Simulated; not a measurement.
# Bi2YIO4, BLYP: a self-consistent calculation at fixed positions

Program: an electronic-structure code (development build), plane waves with its own PAW datasets. The cell is strained, with displaced atoms. It was generated, and needn't be a real material.

## Input

Lengths are in Å, energies in eV and positions fractional. Keys for the starting density, mixing and convergence are left out.

```yaml
crystal:
  lattice:
    - [3.890328, -0.005391, -0.005108]
    - [-0.005391, 3.971408, 0.038583]
    - [-0.012519, 0.094555, 9.622087]
  atoms:
    - { symbol: Bi, position: [0.483193, 0.482349, 0.747336] }
    - { symbol: Bi, position: [0.505951, 0.49204, 0.261218] }
    - { symbol: "Y", position: [0.020252, 0.98767, 0.981429] }
    - { symbol: I, position: [0.991944, 0.016804, 0.508188] }
    - { symbol: O, position: [0.5416, 0.975811, 0.863563] }
    - { symbol: O, position: [0.023516, 0.537659, 0.856225] }
    - { symbol: O, position: [0.493605, 0.991271, 0.136944] }
    - { symbol: O, position: [0.961066, 0.471501, 0.144473] }
kpoints:
  mp_grid: { grid: [5, 5, 2], shift: [0.0, 0.5, 0.0] }
magnetization:
  spin_polarized: false
scf:
  occupations: { method: gaussian, width: 0.0116 }
  lower_state_search: "off"
hamiltonian:
  pseudopotentials: { kind: paw }
  xc: blyp
basis:
  ecutwfc: 420
```

## Result

- Free energy: -38524.6187 eV per cell, -4815.5773 eV per atom (its zero depends on the PAW datasets)
- Energy extrapolated to zero smearing: -38524.6187 eV per cell
- Valence electrons: 82
- k-points at the start of the run: 26
- Spin: not polarised

Electrons near each atom are the smooth valence density's integral over a sphere (radii in Å: Bi 1.40, Y 1.40, I 1.40, O 0.95). The spheres may overlap, only waves up to 11 Å⁻¹ are summed, and the values aren't ionic charges.

| Atom | Electrons |
|---|---|
| Bi 1 | 12.76 |
| Bi 2 | 12.72 |
| Y 3 | 8.98 |
| I 4 | 15.16 |
| O 5 | 5.74 |
| O 6 | 5.77 |
| O 7 | 5.65 |
| O 8 | 5.68 |

Long-wave Fourier components of the smooth valence density, as the integral over the cell of the density times exp(-iG·r), in electrons:

| h k l | d, Å | Re | Im |
|---|---|---|---|
| 0 0 1 | 9.621 | 7.62 | 1.91 |
| 0 0 2 | 4.810 | -5.22 | 1.49 |
| 0 1 0 | 3.971 | -0.36 | -1.01 |
| 1 0 0 | 3.890 | -0.57 | 0.72 |
| 0 1 1 | 3.696 | -5.42 | 4.08 |
| 0 1 -1 | 3.645 | -2.51 | 1.27 |
| 1 0 -1 | 3.610 | -6.59 | -1.93 |
| 1 0 1 | 3.603 | -3.15 | 1.17 |
| 0 0 3 | 3.207 | -19.6 | 3.51 |
| 0 1 2 | 3.092 | 30.0 | -0.29 |
| 0 1 -2 | 3.033 | 34.3 | 1.10 |
| 1 0 -2 | 3.029 | 29.6 | 0.62 |
| 1 0 2 | 3.021 | 30.7 | -0.33 |
| 1 -1 0 | 2.783 | 11.5 | 0.95 |

This state isn't known to be the ground state.
